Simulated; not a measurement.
# Sr2ZnN2, Hartree-Fock: a self-consistent calculation at fixed positions

Program: an electronic-structure code (development build), plane waves with its own PAW datasets. The cell is strained, with displaced atoms. It was generated, and needn't be a real material.

## Input

Lengths are in Å, energies in eV and positions fractional. Keys for the starting density, mixing and convergence are left out.

```yaml
crystal:
  lattice:
    - [0.007063, 3.925045, 0.008731]
    - [4.005179, 0.007063, -0.022535]
    - [2.043911, 1.951413, -6.727695]
  atoms:
    - { symbol: Sr, position: [0.33594, 0.372227, 0.309622] }
    - { symbol: Sr, position: [0.620412, 0.643352, 0.687261] }
    - { symbol: Zn, position: [0.960883, 0.013691, 0.993976] }
    - { symbol: "N", position: [0.141377, 0.102424, 0.707442] }
    - { symbol: "N", position: [0.863316, 0.843441, 0.298444] }
kpoints:
  mp_grid: { grid: [3, 3, 2], shift: [0, 0, 0] }
magnetization:
  spin_polarized: false
scf:
  occupations: { method: fermi_dirac, width: 0.0836 }
hamiltonian:
  pseudopotentials: { kind: paw }
  xc: hf
basis:
  ecutwfc: 420
```

## Result

The hybrid ran on the mesh above. Its free energy and density were then corrected to a 5×5×3 mesh, by adding the change that a PBE run showed between the two meshes.

- Free energy: -11041.4710 eV per cell, -2208.2942 eV per atom (its zero depends on the PAW datasets)
- Valence electrons: 42
- k-points at the start of the run: 10
- Spin: not polarised

Electrons near each atom are the smooth valence density's integral over a sphere (radii in Å: Sr 1.40, Zn 1.40, N 1.02). The spheres may overlap, only waves up to 11 Å⁻¹ are summed, and the values aren't ionic charges.

| Atom | Electrons |
|---|---|
| Sr 1 | 7.99 |
| Sr 2 | 8.00 |
| Zn 3 | 11.43 |
| N 4 | 4.75 |
| N 5 | 4.72 |

Long-wave Fourier components of the smooth valence density, as the integral over the cell of the density times exp(-iG·r), in electrons:

| h k l | d, Å | Re | Im |
|---|---|---|---|
| 0 0 1 | 6.720 | 1.86 | 0.40 |
| 0 1 1 | 3.850 | 8.49 | 0.42 |
| 0 1 0 | 3.826 | 7.58 | 0.57 |
| 1 0 0 | 3.772 | 7.44 | 1.21 |
| 1 0 1 | 3.763 | 8.19 | 1.63 |
| 0 0 2 | 3.360 | -5.79 | 0.78 |
| 0 1 2 | 3.003 | 10.9 | -1.26 |
| 0 1 -1 | 2.969 | 10.9 | -2.70 |
| 1 0 -1 | 2.959 | 10.5 | 2.80 |
| 1 0 2 | 2.946 | 10.2 | 4.39 |
| 1 1 1 | 2.808 | 22.8 | 3.33 |
| 1 -1 0 | 2.798 | 22.5 | 3.00 |
| 1 1 2 | 2.595 | 0.67 | 1.05 |
| 1 -1 -1 | 2.593 | 2.30 | 2.03 |

This state isn't known to be the ground state.
